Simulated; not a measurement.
# Pb2F2Cl2, PBE with spin-orbit coupling: a self-consistent calculation at fixed positions

Program: an electronic-structure code (development build), plane waves with its own PAW datasets. The cell is strained, with displaced atoms. It was generated, and needn't be a real material.

## Input

Lengths are in Å, energies in eV and positions fractional. Keys for the starting density, mixing and convergence are left out.

```yaml
crystal:
  lattice:
    - [4.28553, 0.042511, -0.057829]
    - [0.042511, 4.227016, -0.01888]
    - [-0.101828, -0.033245, 6.956669]
  atoms:
    - { symbol: Pb, position: [0.996056, 0.496034, 0.199817] }
    - { symbol: Pb, position: [0.526201, 0.013147, 0.792297] }
    - { symbol: F, position: [0.979423, 0.971507, 0.989266] }
    - { symbol: F, position: [0.528835, 0.517039, 0.974913] }
    - { symbol: Cl, position: [0.029504, 0.484918, 0.646227] }
    - { symbol: Cl, position: [0.4867, 0.97869, 0.354381] }
kpoints:
  mp_grid: { grid: [4, 4, 3], shift: [0.0, 0.5, 0.5] }
magnetization:
  noncollinear: true
  spin_orbit: true
scf:
  occupations: { method: cold, width: 0.0127 }
hamiltonian:
  pseudopotentials: { kind: paw_fr }
  xc: pbe
basis:
  ecutwfc: 420
```

## Result

- Free energy: -27670.2351 eV per cell, -4611.7059 eV per atom (its zero depends on the PAW datasets)
- Energy extrapolated to zero smearing: -27670.2351 eV per cell
- Valence electrons: 56
- k-points at the start of the run: 24
- Spin: spinor wavefunctions, with every site's spin moment under 0.01 μB

Electrons near each atom are the smooth valence density's integral over a sphere (radii in Å: Pb 1.40, F 0.96, Cl 1.28). The spheres may overlap, only waves up to 11 Å⁻¹ are summed, and the values aren't ionic charges.

| Atom | Electrons |
|---|---|
| Pb 1 | 11.71 |
| Pb 2 | 11.77 |
| F 3 | 6.67 |
| F 4 | 6.67 |
| Cl 5 | 6.19 |
| Cl 6 | 6.17 |

Long-wave Fourier components of the smooth valence density, as its integral over the cell times exp(-iG·r), in electrons:

| h k l | d, Å | Re | Im |
|---|---|---|---|
| 0 0 1 | 6.955 | 12.7 | 1.74 |
| 1 0 0 | 4.284 | 0.10 | 2.40 |
| 0 1 0 | 4.226 | -0.12 | 0.93 |
| 1 0 -1 | 3.694 | 1.64 | 13.4 |
| 0 1 -1 | 3.626 | -1.53 | -7.88 |
| 1 0 1 | 3.603 | -0.44 | -7.19 |
| 0 1 1 | 3.598 | 0.69 | 10.5 |
| 0 0 2 | 3.477 | -4.97 | 1.90 |
| 1 1 0 | 3.039 | -11.3 | 1.10 |
| 1 -1 0 | 2.979 | -10.7 | 1.08 |
| 1 1 -1 | 2.812 | 12.6 | -0.46 |
| 1 1 1 | 2.758 | 7.29 | 1.84 |
| 1 -1 -1 | 2.752 | 11.1 | -2.28 |
| 1 0 -2 | 2.737 | 1.69 | 14.8 |

This state isn't known to be the ground state.
